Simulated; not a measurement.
# I6Si2Te, r2SCAN: a self-consistent calculation at fixed positions

Program: an electronic-structure code (development build), plane waves with its own PAW datasets. The cell is a crystal's, with a point defect. It was generated, and needn't be a real material.

## Input

Lengths are in Å, energies in eV and positions fractional. Keys for the starting density, mixing and convergence are left out.

```yaml
crystal:
  lattice:
    - [7.400145, 0.14035, -0.001167]
    - [-3.578526, 6.256423, -0.050921]
    - [-3.660767, 1.977048, 7.644847]
  atoms:
    - { symbol: I, position: [0.40653, 0.242369, 0.253823] }
    - { symbol: I, position: [0.761421, 0.906101, 0.260126] }
    - { symbol: I, position: [0.099976, 0.602829, 0.26792] }
    - { symbol: I, position: [0.594522, 0.762829, 0.743444] }
    - { symbol: I, position: [0.23958, 0.092626, 0.742065] }
    - { symbol: I, position: [0.897442, 0.396452, 0.741129] }
    - { symbol: Si, position: [0.049145, 0.95414, 0.150499] }
    - { symbol: Si, position: [0.960261, 0.046062, 0.847628] }
    - { symbol: Te, position: [0.224326, 0.897109, 0.514804] }
kpoints:
  mp_grid: { grid: [3, 3, 3], shift: [0.0, 0.5, 0.0] }
magnetization:
  spin_polarized: false
scf:
  occupations: { method: fermi_dirac, width: 0.0204 }
  lower_state_search: "off"
hamiltonian:
  pseudopotentials: { kind: paw }
  xc: r2scan
total_charge: 1
basis:
  ecutwfc: 500
```

## Result

- Free energy: -53444.7876 eV per cell, -5938.3097 eV per atom (its zero depends on the PAW datasets)
- Energy extrapolated to zero smearing: -53444.7816 eV per cell
- Valence electrons: 125
- k-points at the start of the run: 14
- Spin: not polarised

Electrons near each atom are the smooth valence density's integral over a sphere (radii in Å: I 1.40, Si 1.40, Te 1.40). The spheres may overlap, only waves up to 11 Å⁻¹ are summed, and the values aren't ionic charges.

| Atom | Electrons |
|---|---|
| I 1 | 15.05 |
| I 2 | 15.07 |
| I 3 | 15.07 |
| I 4 | 15.06 |
| I 5 | 15.11 |
| I 6 | 15.05 |
| Si 7 | 3.45 |
| Si 8 | 3.41 |
| Te 9 | 14.04 |

Long-wave Fourier components of the smooth valence density, as its integral over the cell times exp(-iG·r), in electrons:

| h k l | d, Å | Re | Im |
|---|---|---|---|
| 0 0 1 | 7.661 | -15.9 | 1.43 |
| 1 0 0 | 6.235 | 9.00 | -13.3 |
| 0 1 0 | 6.121 | 19.2 | 8.29 |
| 1 -1 -1 | 6.046 | 13.7 | 12.7 |
| 1 0 -1 | 5.673 | 3.87 | 13.1 |
| 1 -1 0 | 5.530 | 1.21 | -11.8 |
| 0 1 1 | 5.502 | -2.10 | -7.27 |
| 0 1 -1 | 4.287 | -11.2 | -9.14 |
| 1 0 1 | 4.285 | -4.56 | 11.7 |
| 1 -1 -2 | 4.222 | -4.91 | -9.89 |
| 0 0 2 | 3.830 | -61.5 | -0.80 |
| 1 0 -2 | 3.766 | 2.27 | -12.3 |
| 1 -1 1 | 3.724 | 4.83 | 8.47 |
| 1 1 0 | 3.724 | -21.6 | -7.50 |

This state isn't known to be the ground state.
